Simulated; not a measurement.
# B4Sc2, PBE: a self-consistent calculation at fixed positions

Program: an electronic-structure code (development build), plane waves with its own PAW datasets. The cell is a known structure type with other elements put in, then strained and with its atoms displaced. It was generated, and needn't be a real material.

## Input

Lengths are in Å, energies in eV and positions fractional. Keys for the starting density, mixing and convergence are left out.

```yaml
crystal:
  lattice:
    - [-0.065694, 3.464755, 0.121017]
    - [3.397478, -0.065694, 0.089009]
    - [1.511972, 1.49026, -5.810473]
  atoms:
    - { symbol: B, position: [0.416544, 0.431764, 0.165182] }
    - { symbol: B, position: [0.155396, 0.661436, 0.665551] }
    - { symbol: B, position: [0.332511, 0.868453, 0.338803] }
    - { symbol: B, position: [0.57608, 0.589214, 0.838512] }
    - { symbol: Sc, position: [0.991938, 0.986086, 0.025619] }
    - { symbol: Sc, position: [0.772217, 0.225227, 0.488297] }
kpoints:
  mp_grid: { grid: [5, 5, 3], shift: [0.5, 0.0, 0.5] }
magnetization:
  spin_polarized: false
scf:
  occupations: { method: fermi_dirac }
  lower_state_search: "off"
hamiltonian:
  pseudopotentials: { kind: paw }
  xc: pbe
basis:
  ecutwfc: 420
```

## Result

- Free energy: -4898.2514 eV per cell, -816.3752 eV per atom (its zero depends on the PAW datasets)
- Energy extrapolated to zero smearing: -4898.2063 eV per cell
- Valence electrons: 34
- k-points at the start of the run: 38
- Spin: not polarised

Electrons near each atom are the smooth valence density's integral over a sphere (radii in Å: B 1.15, Sc 1.40). The spheres may overlap, only waves up to 11 Å⁻¹ are summed, and the values aren't ionic charges.

| Atom | Electrons |
|---|---|
| B 1 | 2.85 |
| B 2 | 2.73 |
| B 3 | 2.88 |
| B 4 | 2.73 |
| Sc 5 | 9.72 |
| Sc 6 | 9.74 |

Long-wave Fourier components of the smooth valence density, as its integral over the cell times exp(-iG·r), in electrons:

| h k l | d, Å | Re | Im |
|---|---|---|---|
| 0 0 1 | 5.898 | -0.10 | -2.19 |
| 1 0 0 | 3.383 | 5.21 | 4.43 |
| 0 1 0 | 3.308 | 5.41 | -3.49 |
| 1 0 1 | 3.254 | 3.54 | -4.80 |
| 0 1 1 | 3.214 | 2.22 | 3.44 |
| 0 0 2 | 2.949 | 9.52 | -1.00 |
| 1 0 -1 | 2.693 | 4.29 | -4.42 |
| 0 1 -1 | 2.640 | 4.82 | 7.19 |
| 1 0 2 | 2.508 | 5.04 | 3.73 |
| 0 1 2 | 2.502 | 6.70 | -5.89 |
| 1 -1 0 | 2.472 | 0.23 | 1.25 |
| 1 1 1 | 2.373 | 0.04 | -0.53 |
| 1 -1 -1 | 2.290 | 11.0 | -0.92 |
| 1 1 0 | 2.271 | 10.8 | 0.66 |

This state isn't known to be the ground state.
